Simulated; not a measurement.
# Mn2Sn2Sr2, PBE: a self-consistent calculation at fixed positions

Program: an electronic-structure code (development build), plane waves with its own PAW datasets. The cell is strained, with displaced atoms. It was generated, and needn't be a real material.

## Input

Lengths are in Å, energies in eV and positions fractional. Keys for the starting density, mixing and convergence are left out.

```yaml
crystal:
  lattice:
    - [4.723152, -0.01916, 0.015001]
    - [-0.01916, 4.637597, 0.025574]
    - [0.024931, 0.042503, 8.169465]
  atoms:
    - { symbol: Mn, position: [0.004902, 0.996959, 0.993993] }
    - { symbol: Mn, position: [0.4948, 0.474473, 0.999642] }
    - { symbol: Sn, position: [0.025238, 0.508251, 0.657532] }
    - { symbol: Sn, position: [0.494023, 0.986516, 0.333553] }
    - { symbol: Sr, position: [0.99091, 0.4898, 0.197456] }
    - { symbol: Sr, position: [0.501007, 0.014045, 0.802619] }
kpoints:
  mp_grid: { grid: [4, 4, 3], shift: [0.0, 0.0, 0.0] }
magnetization:
  spin_polarized: false
scf:
  occupations: { method: fermi_dirac }
  lower_state_search: "off"
hamiltonian:
  pseudopotentials: { kind: paw }
  xc: pbe
basis:
  ecutwfc: 420
```

## Result

- Free energy: -26927.5977 eV per cell, -4487.9330 eV per atom (its zero depends on the PAW datasets)
- Energy extrapolated to zero smearing: -26927.3246 eV per cell
- Valence electrons: 78
- k-points at the start of the run: 26
- Spin: not polarised

Electrons near each atom are the smooth valence density's integral over a sphere (radii in Å: Mn 1.40, Sn 1.40, Sr 1.40). The spheres may overlap, only waves up to 11 Å⁻¹ are summed, and the values aren't ionic charges.

| Atom | Electrons |
|---|---|
| Mn 1 | 14.12 |
| Mn 2 | 14.13 |
| Sn 3 | 12.04 |
| Sn 4 | 12.04 |
| Sr 5 | 8.19 |
| Sr 6 | 8.22 |

Long-wave Fourier components of the smooth valence density, as its integral over the cell times exp(-iG·r), in electrons:

| h k l | d, Å | Re | Im |
|---|---|---|---|
| 0 0 1 | 8.169 | 20.7 | 0.19 |
| 1 0 0 | 4.723 | -0.14 | -2.51 |
| 0 1 0 | 4.637 | 0.13 | -1.36 |
| 1 0 1 | 4.100 | 0.89 | 6.19 |
| 0 0 2 | 4.085 | 5.32 | 0.47 |
| 1 0 -1 | 4.078 | -1.76 | -5.36 |
| 0 1 1 | 4.052 | 1.07 | -7.75 |
| 0 1 -1 | 4.014 | 0.20 | 2.26 |
| 1 -1 0 | 3.323 | -5.88 | -0.98 |
| 1 1 0 | 3.295 | -5.63 | 2.60 |
| 1 0 2 | 3.099 | 0.09 | -20.1 |
| 0 1 2 | 3.082 | -0.85 | 19.8 |
| 1 -1 -1 | 3.081 | 26.5 | -3.38 |
| 1 0 -2 | 3.080 | 1.60 | 19.5 |

This state isn't known to be the ground state.
